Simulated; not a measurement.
# Sb2ZrDy6, a composed functional: a self-consistent calculation at fixed positions

Program: an electronic-structure code (development build), plane waves with its own PAW datasets. The cell is a known structure type with other elements put in, then strained and with its atoms displaced. It was generated, and needn't be a real material.

## Input

Lengths are in Å, energies in eV and positions fractional. Keys for the starting density, mixing and convergence are left out.

```yaml
crystal:
  lattice:
    - [4.11049, 7.000734, -0.004188]
    - [-4.151609, 7.024475, -0.092993]
    - [0.045298, -0.028619, 4.17146]
  atoms:
    - { symbol: Sb, position: [0.336884, 0.346023, 0.993519] }
    - { symbol: Sb, position: [0.666479, 0.640432, 0.999101] }
    - { symbol: Zr, position: [0.994799, 0.988574, 0.508603] }
    - { symbol: Dy, position: [0.567295, 0.411604, 0.510729] }
    - { symbol: Dy, position: [0.430023, 0.018763, 0.51533] }
    - { symbol: Dy, position: [0.989554, 0.610394, 0.4485] }
    - { symbol: Dy, position: [0.244762, 0.732904, 0.016448] }
    - { symbol: Dy, position: [0.749568, 0.027783, 0.019091] }
    - { symbol: Dy, position: [0.011434, 0.254152, 0.998072] }
kpoints:
  mp_grid: { grid: [3, 3, 4], shift: [0.0, 0.5, 0.5] }
magnetization:
  spin_polarized: false
scf:
  occupations: { method: fermi_dirac }
hamiltonian:
  pseudopotentials: { kind: paw }
  xc: { exchange: r2scan, correlation: pbesol }
basis:
  ecutwfc: 500
```

## Result

- Free energy: -80971.1248 eV per cell, -8996.7916 eV per atom (its zero depends on the PAW datasets)
- Energy extrapolated to zero smearing: -80970.2698 eV per cell
- Valence electrons: 162
- k-points at the start of the run: 18
- Spin: not polarised

Electrons near each atom are the smooth valence density's integral over a sphere (radii in Å: Sb 1.40, Zr 1.40, Dy 1.40). The spheres may overlap, only waves up to 11 Å⁻¹ are summed, and the values aren't ionic charges.

| Atom | Electrons |
|---|---|
| Sb 1 | 13.49 |
| Sb 2 | 13.33 |
| Zr 3 | 10.31 |
| Dy 4 | 17.89 |
| Dy 5 | 17.79 |
| Dy 6 | 17.86 |
| Dy 7 | 18.00 |
| Dy 8 | 18.05 |
| Dy 9 | 17.92 |

Long-wave Fourier components of the smooth valence density, as its integral over the cell times exp(-iG·r), in electrons:

| h k l | d, Å | Re | Im |
|---|---|---|---|
| 0 1 0 | 7.135 | -1.62 | -3.24 |
| 1 0 0 | 7.100 | 0.57 | 0.16 |
| 1 1 0 | 7.012 | 5.66 | 10.4 |
| 0 0 1 | 4.170 | 15.0 | -4.59 |
| 1 -1 0 | 4.130 | -2.25 | -1.38 |
| 1 2 0 | 4.078 | -7.04 | 6.45 |
| 2 1 0 | 4.059 | -1.22 | -2.79 |
| 0 1 -1 | 3.641 | -4.48 | -5.71 |
| 1 0 1 | 3.614 | 10.2 | -8.25 |
| 1 1 -1 | 3.606 | 5.65 | -6.39 |
| 1 0 -1 | 3.578 | 8.17 | 4.48 |
| 0 2 0 | 3.567 | 9.27 | -11.1 |
| 1 1 1 | 3.563 | 14.8 | -2.87 |
| 0 1 1 | 3.561 | 5.90 | -0.46 |

This state isn't known to be the ground state.
